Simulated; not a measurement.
# KF3Co, r2SCAN +U: a self-consistent calculation at fixed positions

Program: an electronic-structure code (development build), plane waves with its own PAW datasets. The cell is strained, with displaced atoms. It was generated, and needn't be a real material.

## Input

Lengths are in Å, energies in eV and positions fractional. Keys for the starting density, mixing and convergence are left out.

```yaml
crystal:
  lattice:
    - [4.068262, -0.112081, -0.114878]
    - [-0.112081, 4.091075, -0.034138]
    - [-0.114878, -0.034138, 4.058283]
  atoms:
    - { symbol: K, position: [0.001974, 0.004827, 0.985512] }
    - { symbol: F, position: [0.006461, 0.49447, 0.498461] }
    - { symbol: F, position: [0.50931, 0.013212, 0.491505] }
    - { symbol: F, position: [0.491948, 0.484966, 0.007208] }
    - { symbol: Co, position: [0.494222, 0.500139, 0.499096] }
kpoints:
  mp_grid: { grid: [5, 5, 5], shift: [0.0, 0.0, 0.5] }
magnetization:
  spin_polarized: true
scf:
  occupations: { method: fermi_dirac }
hamiltonian:
  pseudopotentials: { kind: paw }
  xc: r2scan
  hubbard:
    projectors: all-electron-ortho-atomic
    sites: [{ species: Co, l: d, u_eff: 5.67 }]
basis:
  ecutwfc: 500
```

## Result

- Free energy: -9106.9897 eV per cell, -1821.3979 eV per atom (its zero depends on the PAW datasets)
- Energy extrapolated to zero smearing: -9106.9897 eV per cell
- Valence electrons: 47
- k-points at the start of the run: 63
- Spin: collinear
- Total spin moment of the cell: about 3.0 μB

Electrons near each atom are the smooth valence density's integral over a sphere (radii in Å: K 1.40, F 0.96, Co 1.39). The spheres may overlap, only waves up to 11 Å⁻¹ are summed, and the values aren't ionic charges. The spin moments are the program's own, from other spheres that don't overlap.

| Atom | Electrons | Spin moment, μB |
|---|---|---|
| K 1 | 7.83 | 0.00 |
| F 2 | 6.77 | 0.04 |
| F 3 | 6.77 | 0.04 |
| F 4 | 6.77 | 0.04 |
| Co 5 | 16.40 | 2.65 |

Eigenvalues of the Hubbard occupation matrices (spin up; spin down):

- Co 5 3d: 1.00 1.00 1.00 1.00 1.00; 0.02 0.07 0.07 1.00 1.00

Long-wave Fourier components of the smooth valence density, as its integral over the cell times exp(-iG·r), in electrons:

| h k l | d, Å | Re | Im |
|---|---|---|---|
| 0 1 0 | 4.086 | -13.9 | -1.51 |
| 1 0 0 | 4.059 | -13.8 | -0.79 |
| 0 0 1 | 4.053 | -13.9 | -0.18 |
| 1 -1 0 | 2.963 | 11.8 | 0.59 |
| 1 0 -1 | 2.954 | 11.7 | -1.00 |
| 0 1 -1 | 2.905 | 11.7 | -0.56 |
| 0 1 1 | 2.850 | 11.5 | 0.48 |
| 1 1 0 | 2.803 | 11.4 | 1.79 |
| 1 0 1 | 2.789 | 11.3 | 0.99 |
| 1 -1 -1 | 2.425 | 7.39 | -1.18 |
| 1 1 -1 | 2.364 | 6.94 | -0.94 |
| 1 -1 1 | 2.361 | 7.08 | -0.42 |
| 1 1 1 | 2.250 | 6.55 | -0.19 |
| 0 2 0 | 2.043 | 25.0 | 0.17 |

This state isn't known to be the ground state.
